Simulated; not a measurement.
# SnRb2Br6, a composed functional: a self-consistent calculation at fixed positions

Program: an electronic-structure code (development build), plane waves with its own PAW datasets. The cell is a known structure type with other elements put in, at an estimated volume. It was generated, and needn't be a real material.

## Input

Lengths are in Å, energies in eV and positions fractional. Keys for the starting density, mixing and convergence are left out.

```yaml
crystal:
  lattice:
    - [0.0, 5.446294, 5.446294]
    - [5.446294, 0.0, 5.446294]
    - [5.446294, 5.446294, 0.0]
  atoms:
    - { symbol: Sn, position: [0.0, 0.0, 0.0] }
    - { symbol: Rb, position: [0.25, 0.25, 0.25] }
    - { symbol: Rb, position: [0.75, 0.75, 0.75] }
    - { symbol: Br, position: [0.755, 0.245, 0.245] }
    - { symbol: Br, position: [0.245, 0.755, 0.245] }
    - { symbol: Br, position: [0.245, 0.755, 0.755] }
    - { symbol: Br, position: [0.755, 0.245, 0.755] }
    - { symbol: Br, position: [0.245, 0.245, 0.755] }
    - { symbol: Br, position: [0.755, 0.755, 0.245] }
kpoints:
  mp_grid: { grid: [3, 3, 3], shift: [0.0, 0.0, 0.0] }
magnetization:
  spin_polarized: false
scf:
  occupations: { method: fermi_dirac, width: 0.0949 }
  lower_state_search: "off"
hamiltonian:
  pseudopotentials: { kind: paw }
  xc: { exchange: r2scan, correlation: pbe }
basis:
  ecutwfc: 500
```

## Result

- Free energy: -29361.1523 eV per cell, -3262.3503 eV per atom (its zero depends on the PAW datasets)
- Energy extrapolated to zero smearing: -29361.1523 eV per cell
- Valence electrons: 74
- k-points at the start of the run: 4
- Spin: not polarised

Electrons near each atom are the smooth valence density's integral over a sphere (radii in Å: Sn 1.40, Rb 1.40, Br 1.40). The spheres may overlap, only waves up to 11 Å⁻¹ are summed, and the values aren't ionic charges.

| Atom | Electrons |
|---|---|
| Sn 1 | 11.99 |
| Rb 2 | 7.44 |
| Rb 3 | 7.44 |
| Br 4 | 6.10 |
| Br 5 | 6.10 |
| Br 6 | 6.10 |
| Br 7 | 6.10 |
| Br 8 | 6.10 |
| Br 9 | 6.10 |

Long-wave Fourier components of the smooth valence density, as its integral over the cell times exp(-iG·r), in electrons:

| h k l | d, Å | Re | Im |
|---|---|---|---|
| 0 0 1 | 6.289 | 13.0 | 0.00 |
| 0 1 0 | 6.289 | 13.0 | 0.00 |
| 1 0 0 | 6.289 | 13.0 | 0.00 |
| 1 1 1 | 6.289 | 13.0 | 0.00 |
| 0 1 1 | 5.446 | 8.63 | 0.00 |
| 1 0 1 | 5.446 | 8.63 | 0.00 |
| 1 1 0 | 5.446 | 8.63 | 0.00 |
| 0 1 -1 | 3.851 | 11.9 | 0.00 |
| 1 0 -1 | 3.851 | 11.9 | 0.00 |
| 1 1 2 | 3.851 | 11.9 | 0.00 |
| 1 2 1 | 3.851 | 11.9 | 0.00 |
| 1 -1 0 | 3.851 | 11.9 | 0.00 |
| 2 1 1 | 3.851 | 11.9 | 0.00 |
| 0 1 2 | 3.284 | 8.38 | 0.00 |

This state isn't known to be the ground state.
